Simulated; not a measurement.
# LaAs, r2SCAN: a self-consistent calculation at fixed positions

Program: an electronic-structure code (development build), plane waves with its own PAW datasets. The cell is a known structure type with other elements put in, then strained and with its atoms displaced. It was generated, and needn't be a real material.

## Input

Lengths are in Å, energies in eV and positions fractional. Keys for the starting density, mixing and convergence are left out.

```yaml
crystal:
  lattice:
    - [0.011395, 3.110988, 3.135298]
    - [3.154502, -0.026626, 3.173319]
    - [3.136303, 3.13081, -0.008427]
  atoms:
    - { symbol: La, position: [0.011124, 0.990031, 0.994716] }
    - { symbol: As, position: [0.475166, 0.532116, 0.50175] }
kpoints:
  mp_grid: { grid: [5, 5, 5], shift: [0.5, 0.5, 0.5] }
magnetization:
  spin_polarized: false
scf:
  occupations: { method: gaussian, width: 0.0677 }
  lower_state_search: "off"
hamiltonian:
  pseudopotentials: { kind: paw }
  xc: r2scan
basis:
  ecutwfc: 500
```

## Result

- Free energy: -11132.8674 eV per cell, -5566.4337 eV per atom (its zero depends on the PAW datasets)
- Energy extrapolated to zero smearing: -11132.8674 eV per cell
- Valence electrons: 26
- k-points at the start of the run: 63
- Spin: not polarised

Electrons near each atom are the smooth valence density's integral over a sphere (radii in Å: La 1.40, As 1.40). The spheres may overlap, only waves up to 11 Å⁻¹ are summed, and the values aren't ionic charges.

| Atom | Electrons |
|---|---|
| La 1 | 8.12 |
| As 2 | 14.19 |

Long-wave Fourier components of the smooth valence density, as its integral over the cell times exp(-iG·r), in electrons:

| h k l | d, Å | Re | Im |
|---|---|---|---|
| 0 1 0 | 3.662 | -5.93 | 2.65 |
| 0 0 1 | 3.634 | -6.16 | 0.30 |
| 1 1 1 | 3.621 | -6.14 | 0.79 |
| 1 0 0 | 3.604 | -6.03 | -2.14 |
| 1 1 0 | 3.158 | 14.8 | -0.52 |
| 0 1 1 | 3.140 | 14.5 | -1.83 |
| 1 0 1 | 3.134 | 14.6 | 1.37 |
| 0 1 -1 | 2.241 | 9.87 | -1.44 |
| 1 2 1 | 2.237 | 9.72 | -1.84 |
| 1 -1 0 | 2.220 | 9.37 | 2.47 |
| 1 0 -1 | 2.216 | 9.74 | 1.09 |
| 1 1 2 | 2.216 | 9.82 | -0.41 |
| 2 1 1 | 2.208 | 9.78 | 0.69 |
| 1 2 0 | 1.915 | -5.31 | 1.73 |

This state isn't known to be the ground state.
